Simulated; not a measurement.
# CuSmO2, r2SCAN: a self-consistent calculation at fixed positions

Program: an electronic-structure code (development build), plane waves with its own PAW datasets. The cell matches entry 9008172 of the Crystallography Open Database, at 1.040 times its volume per atom.

## Input

Lengths are in Å, energies in eV and positions fractional. Keys for the starting density, mixing and convergence are left out.

```yaml
crystal:
  lattice:
    - [1.854241, 3.211637, 0.0]
    - [-1.854241, 3.211637, 0.0]
    - [0.0, -2.141091, 5.768747]
  atoms:
    - { symbol: Cu, position: [0.0, 0.0, 0.0] }
    - { symbol: Sm, position: [0.5, 0.5, 0.5] }
    - { symbol: O, position: [0.108, 0.108, 0.324] }
    - { symbol: O, position: [0.892, 0.892, 0.676] }
kpoints:
  mp_grid: { grid: [6, 6, 3], shift: [0.0, 0.0, 0.5] }
magnetization:
  spin_polarized: false
scf:
  occupations: { method: methfessel_paxton, width: 0.1091 }
  lower_state_search: standard
hamiltonian:
  pseudopotentials: { kind: paw }
  xc: r2scan
basis:
  ecutwfc: 500
```

## Result

- Free energy: -16025.5884 eV per cell, -4006.3971 eV per atom (its zero depends on the PAW datasets)
- Energy extrapolated to zero smearing: -16025.5898 eV per cell
- Valence electrons: 47
- k-points at the start of the run: 34
- Spin: not polarised

Electrons near each atom are the smooth valence density's integral over a sphere (radii in Å: Cu 1.40, Sm 1.40, O 0.95). The spheres may overlap, only waves up to 11 Å⁻¹ are summed, and the values aren't ionic charges.

| Atom | Electrons |
|---|---|
| Cu 1 | 18.80 |
| Sm 2 | 13.67 |
| O 3 | 5.71 |
| O 4 | 5.71 |

Long-wave Fourier components of the smooth valence density, as its integral over the cell times exp(-iG·r), in electrons:

| h k l | d, Å | Re | Im |
|---|---|---|---|
| 0 0 1 | 5.769 | -0.65 | 0.00 |
| 0 1 0 | 3.158 | 13.1 | 0.00 |
| 1 0 0 | 3.158 | 13.1 | 0.00 |
| 1 1 -1 | 3.158 | 13.1 | 0.00 |
| 1 1 0 | 3.011 | 25.1 | 0.00 |
| 0 1 -1 | 3.011 | 25.1 | 0.00 |
| 1 0 -1 | 3.011 | 25.1 | 0.00 |
| 0 0 2 | 2.884 | 17.5 | 0.00 |
| 0 1 1 | 2.579 | 13.5 | 0.00 |
| 1 0 1 | 2.579 | 13.5 | 0.00 |
| 1 1 -2 | 2.579 | 13.5 | 0.00 |
| 1 1 1 | 2.354 | -0.98 | 0.00 |
| 0 1 -2 | 2.354 | -0.98 | 0.00 |
| 1 0 -2 | 2.354 | -0.98 | 0.00 |

A later search on this cell and these settings reached a state 1.4 meV per atom lower, so the state above isn't the ground state.
